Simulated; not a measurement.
# O2HgCs2, revPBE0: a self-consistent calculation at fixed positions

Program: an electronic-structure code (development build), plane waves with its own PAW datasets. The cell is strained, with displaced atoms. It was generated, and needn't be a real material.

## Input

Lengths are in Å, energies in eV and positions fractional. Keys for the starting density, mixing and convergence are left out.

```yaml
crystal:
  lattice:
    - [-0.008114, 4.41105, 0.040693]
    - [4.359108, -0.008114, -0.002745]
    - [2.180075, 2.133599, -7.270061]
  atoms:
    - { symbol: O, position: [0.101888, 0.151567, 0.731197] }
    - { symbol: O, position: [0.894143, 0.867404, 0.274792] }
    - { symbol: Hg, position: [0.996343, 0.006295, 0.992223] }
    - { symbol: Cs, position: [0.33453, 0.35831, 0.316959] }
    - { symbol: Cs, position: [0.637224, 0.655046, 0.682773] }
kpoints:
  mp_grid: { grid: [3, 3, 2], shift: [0, 0, 0] }
magnetization:
  spin_polarized: false
scf:
  occupations: { method: gaussian, width: 0.1848 }
hamiltonian:
  pseudopotentials: { kind: paw }
  xc: revpbe0
basis:
  ecutwfc: 420
```

## Result

The hybrid ran on the mesh above. Its free energy and density were then corrected to a 4×4×3 mesh, by adding the change that a revPBE run showed between the two meshes.

- Free energy: -26317.4883 eV per cell, -5263.4977 eV per atom (its zero depends on the PAW datasets)
- Valence electrons: 50
- k-points at the start of the run: 10
- Spin: not polarised

Electrons near each atom are the smooth valence density's integral over a sphere (radii in Å: O 0.95, Hg 1.40, Cs 1.40). The spheres may overlap, only waves up to 11 Å⁻¹ are summed, and the values aren't ionic charges.

| Atom | Electrons |
|---|---|
| O 1 | 5.66 |
| O 2 | 5.57 |
| Hg 3 | 18.89 |
| Cs 4 | 6.72 |
| Cs 5 | 6.72 |

Long-wave Fourier components of the smooth valence density, as the integral over the cell of the density times exp(-iG·r), in electrons:

| h k l | d, Å | Re | Im |
|---|---|---|---|
| 0 0 1 | 7.288 | 10.6 | 0.86 |
| 1 0 0 | 4.243 | 18.3 | -0.04 |
| 1 0 1 | 4.200 | 15.8 | 0.62 |
| 0 1 1 | 4.178 | 18.0 | -0.24 |
| 0 1 0 | 4.175 | 16.3 | -0.75 |
| 0 0 2 | 3.644 | -1.48 | 1.75 |
| 1 0 -1 | 3.296 | 13.5 | 0.06 |
| 0 1 2 | 3.247 | 12.4 | 1.23 |
| 0 1 -1 | 3.243 | 11.7 | -1.10 |
| 1 0 2 | 3.236 | 11.0 | 2.41 |
| 1 -1 0 | 3.106 | 28.2 | 2.29 |
| 1 1 1 | 3.095 | 28.3 | 0.11 |
| 1 -1 -1 | 2.872 | 10.6 | -0.06 |
| 1 1 0 | 2.861 | 10.5 | -0.29 |

This state isn't known to be the ground state.
